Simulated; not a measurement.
# PrMn2In2, a composed functional: a self-consistent calculation at fixed positions

Program: an electronic-structure code (development build), plane waves with its own PAW datasets. The cell is a known structure type with other elements put in, at an estimated volume. It was generated, and needn't be a real material.

## Input

Lengths are in Å, energies in eV and positions fractional. Keys for the starting density, mixing and convergence are left out.

```yaml
crystal:
  lattice:
    - [0.0, 4.25831, 0.0]
    - [4.25831, 0.0, 0.0]
    - [2.129155, 2.129155, -5.589628]
  atoms:
    - { symbol: Pr, position: [0.0, 0.0, 0.0] }
    - { symbol: Mn, position: [0.75, 0.25, 0.5] }
    - { symbol: Mn, position: [0.25, 0.75, 0.5] }
    - { symbol: In, position: [0.3807, 0.3807, 0.2386] }
    - { symbol: In, position: [0.6193, 0.6193, 0.7614] }
kpoints:
  mp_grid: { grid: [5, 5, 3], shift: [0.0, 0.0, 0.5] }
magnetization:
  spin_polarized: false
scf:
  occupations: { method: fermi_dirac }
hamiltonian:
  pseudopotentials: { kind: paw }
  xc: { exchange: r2scan, correlation: pbe }
basis:
  ecutwfc: 500
```

## Result

- Free energy: -25973.0378 eV per cell, -5194.6076 eV per atom (its zero depends on the PAW datasets)
- Energy extrapolated to zero smearing: -25972.7516 eV per cell
- Valence electrons: 69
- k-points at the start of the run: 38 (the crystal's symmetry wasn't imposed)
- Spin: not polarised

Electrons near each atom are the smooth valence density's integral over a sphere (radii in Å: Pr 1.40, Mn 1.40, In 1.40). The spheres may overlap, only waves up to 11 Å⁻¹ are summed, and the values aren't ionic charges.

| Atom | Electrons |
|---|---|
| Pr 1 | 10.33 |
| Mn 2 | 14.42 |
| Mn 3 | 14.42 |
| In 4 | 11.87 |
| In 5 | 11.87 |

Long-wave Fourier components of the smooth valence density, as its integral over the cell times exp(-iG·r), in electrons:

| h k l | d, Å | Re | Im |
|---|---|---|---|
| 0 0 1 | 5.590 | -15.4 | 0.00 |
| 0 1 0 | 3.979 | -5.97 | 0.00 |
| 0 1 1 | 3.979 | -5.97 | 0.00 |
| 1 0 0 | 3.979 | -5.97 | 0.00 |
| 1 0 1 | 3.979 | -5.97 | 0.00 |
| 1 1 1 | 3.011 | -0.09 | 0.00 |
| 1 -1 0 | 3.011 | -0.10 | 0.00 |
| 0 1 2 | 2.804 | 13.9 | 0.00 |
| 0 1 -1 | 2.804 | 13.9 | 0.00 |
| 1 0 2 | 2.804 | 13.9 | 0.00 |
| 1 0 -1 | 2.804 | 13.9 | 0.00 |
| 0 0 2 | 2.795 | 10.6 | 0.00 |
| 1 1 0 | 2.651 | 24.6 | 0.00 |
| 1 1 2 | 2.651 | 24.6 | 0.00 |

This state isn't known to be the ground state.
